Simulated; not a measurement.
# C8P2Cl2Sn4, PBE: a self-consistent calculation at fixed positions

Program: an electronic-structure code (development build), plane waves with its own PAW datasets. The cell is disordered. It was generated, and needn't be a real material.

## Input

Lengths are in Å, energies in eV and positions fractional. Keys for the starting density, mixing and convergence are left out.

```yaml
crystal:
  lattice:
    - [7.58774, 0.019388, -0.202385]
    - [-0.285161, 6.318387, -0.422942]
    - [-0.398196, 1.050651, 5.86281]
  atoms:
    - { symbol: C, position: [0.123751, 0.929052, 0.778852] }
    - { symbol: C, position: [0.408699, 0.965506, 0.980258] }
    - { symbol: C, position: [0.214887, 0.145354, 0.232123] }
    - { symbol: C, position: [0.137118, 0.336992, 0.893392] }
    - { symbol: C, position: [0.09544, 0.631625, 0.602143] }
    - { symbol: C, position: [0.925361, 0.065896, 0.215276] }
    - { symbol: P, position: [0.714639, 0.951427, 0.858004] }
    - { symbol: P, position: [0.82106, 0.527724, 0.788647] }
    - { symbol: Cl, position: [0.85513, 0.443605, 0.235969] }
    - { symbol: Cl, position: [0.928393, 0.197369, 0.60457] }
    - { symbol: C, position: [0.637322, 0.997112, 0.242625] }
    - { symbol: C, position: [0.644821, 0.624239, 0.424537] }
    - { symbol: Sn, position: [0.401636, 0.877327, 0.546465] }
    - { symbol: Sn, position: [0.181092, 0.66394, 0.154033] }
    - { symbol: Sn, position: [0.494238, 0.374287, 0.075565] }
    - { symbol: Sn, position: [0.364461, 0.371446, 0.563781] }
kpoints:
  mp_grid: { grid: [3, 3, 3], shift: [0.0, 0.0, 0.0] }
magnetization:
  spin_polarized: false
scf:
  occupations: { method: tetrahedron }
  lower_state_search: "off"
hamiltonian:
  pseudopotentials: { kind: paw }
  xc: pbe
total_charge: 1
basis:
  ecutwfc: 420
```

## Result

- Free energy: -29741.3448 eV per cell, -1858.8341 eV per atom (its zero depends on the PAW datasets)
- Valence electrons: 111
- k-points at the start of the run: 14
- Spin: not polarised

Electrons near each atom are the smooth valence density's integral over a sphere (radii in Å: C 1.06, P 1.39, Cl 1.28, Sn 1.40). The spheres may overlap, only waves up to 11 Å⁻¹ are summed, and the values aren't ionic charges.

| Atom | Electrons |
|---|---|
| C 1 | 3.04 |
| C 2 | 3.12 |
| C 3 | 3.09 |
| C 4 | 3.06 |
| C 5 | 3.10 |
| C 6 | 2.95 |
| P 7 | 3.88 |
| P 8 | 3.88 |
| Cl 9 | 6.13 |
| Cl 10 | 6.07 |
| C 11 | 3.08 |
| C 12 | 3.07 |
| Sn 13 | 12.02 |
| Sn 14 | 11.98 |
| Sn 15 | 12.01 |
| Sn 16 | 12.04 |

Long-wave Fourier components of the smooth valence density, as its integral over the cell times exp(-iG·r), in electrons:

| h k l | d, Å | Re | Im |
|---|---|---|---|
| 1 0 0 | 7.554 | -11.1 | -18.6 |
| 0 1 0 | 6.295 | -9.33 | -4.12 |
| 0 0 1 | 5.908 | -3.64 | -6.53 |
| 1 -1 0 | 4.911 | -6.51 | -0.30 |
| 1 0 -1 | 4.867 | 3.05 | 3.55 |
| 1 1 0 | 4.765 | 4.91 | 4.80 |
| 0 1 1 | 4.565 | -2.87 | 3.90 |
| 1 0 1 | 4.466 | 4.92 | 4.47 |
| 0 1 -1 | 4.090 | -5.11 | -8.80 |
| 1 -1 -1 | 4.074 | 2.97 | -13.0 |
| 2 0 0 | 3.777 | 2.79 | 10.8 |
| 1 1 1 | 3.760 | 10.1 | 5.70 |
| 1 1 -1 | 3.661 | -0.37 | 17.0 |
| 1 -1 1 | 3.536 | -3.23 | -3.28 |

This state isn't known to be the ground state.
